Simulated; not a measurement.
# Au4I4SrHfO3, r2SCAN: a self-consistent calculation at fixed positions

Program: an electronic-structure code (development build), plane waves with its own PAW datasets. The cell is a stack of two films. It was generated, and needn't be a real material.

## Input

Lengths are in Å, energies in eV and positions fractional. Keys for the starting density, mixing and convergence are left out.

```yaml
crystal:
  lattice:
    - [4.165746, -0.027779, 0.035006]
    - [0.027779, -4.213617, -0.037279]
    - [0.155807, 0.165921, 18.741119]
  atoms:
    - { symbol: Au, position: [0.116707, 0.869636, 0.438941] }
    - { symbol: Au, position: [0.129704, 0.403384, 0.053047] }
    - { symbol: Au, position: [0.676094, 0.386177, 0.449778] }
    - { symbol: Au, position: [0.602238, 0.97307, 0.049045] }
    - { symbol: I, position: [0.401374, 0.142108, 0.577445] }
    - { symbol: I, position: [0.354775, 0.200901, 0.181511] }
    - { symbol: I, position: [0.914384, 0.629828, 0.724975] }
    - { symbol: I, position: [0.843296, 0.622022, 0.318637] }
    - { symbol: Sr, position: [0.148002, 0.029785, 0.829326] }
    - { symbol: Hf, position: [0.637266, 0.525562, 0.935933] }
    - { symbol: O, position: [0.603794, 0.012435, 0.93348] }
    - { symbol: O, position: [0.136003, 0.529659, 0.940749] }
    - { symbol: O, position: [0.621327, 0.528799, 0.839151] }
kpoints:
  mp_grid: { grid: [4, 4, 1], shift: [0.0, 0.0, 0.5] }
magnetization:
  spin_polarized: false
scf:
  occupations: { method: gaussian, width: 0.0345 }
  lower_state_search: "off"
hamiltonian:
  pseudopotentials: { kind: paw }
  xc: r2scan
basis:
  ecutwfc: 500
```

## Result

- Free energy: -103765.4094 eV per cell, -7981.9546 eV per atom (its zero depends on the PAW datasets)
- Energy extrapolated to zero smearing: -103765.4094 eV per cell
- Valence electrons: 198
- k-points at the start of the run: 10
- Spin: not polarised

Electrons near each atom are the smooth valence density's integral over a sphere (radii in Å: Au 1.40, I 1.40, Sr 1.40, Hf 1.40, O 0.95). The spheres may overlap, only waves up to 11 Å⁻¹ are summed, and the values aren't ionic charges.

| Atom | Electrons |
|---|---|
| Au 1 | 17.70 |
| Au 2 | 17.86 |
| Au 3 | 17.74 |
| Au 4 | 17.88 |
| I 5 | 14.97 |
| I 6 | 15.02 |
| I 7 | 15.19 |
| I 8 | 15.05 |
| Sr 9 | 8.05 |
| Hf 10 | 24.78 |
| O 11 | 5.75 |
| O 12 | 5.76 |
| O 13 | 5.79 |

Long-wave Fourier components of the smooth valence density, as its integral over the cell times exp(-iG·r), in electrons:

| h k l | d, Å | Re | Im |
|---|---|---|---|
| 0 0 1 | 18.737 | 25.3 | -2.43 |
| 0 0 2 | 9.368 | 47.1 | 22.3 |
| 0 0 3 | 6.246 | 6.59 | -14.8 |
| 0 0 4 | 4.684 | 8.61 | 17.7 |
| 0 1 0 | 4.213 | -24.0 | -4.89 |
| 1 0 0 | 4.165 | -11.5 | 14.5 |
| 0 1 -1 | 4.126 | -5.27 | 3.38 |
| 0 1 1 | 4.095 | -24.7 | -11.8 |
| 1 0 1 | 4.080 | -24.8 | 4.21 |
| 1 0 -1 | 4.051 | -9.73 | 5.56 |
| 0 1 -2 | 3.868 | 29.2 | 13.7 |
| 1 0 2 | 3.830 | -54.4 | 11.9 |
| 0 1 2 | 3.817 | -26.5 | -40.1 |
| 1 0 -2 | 3.782 | 7.00 | -6.31 |

This state isn't known to be the ground state.
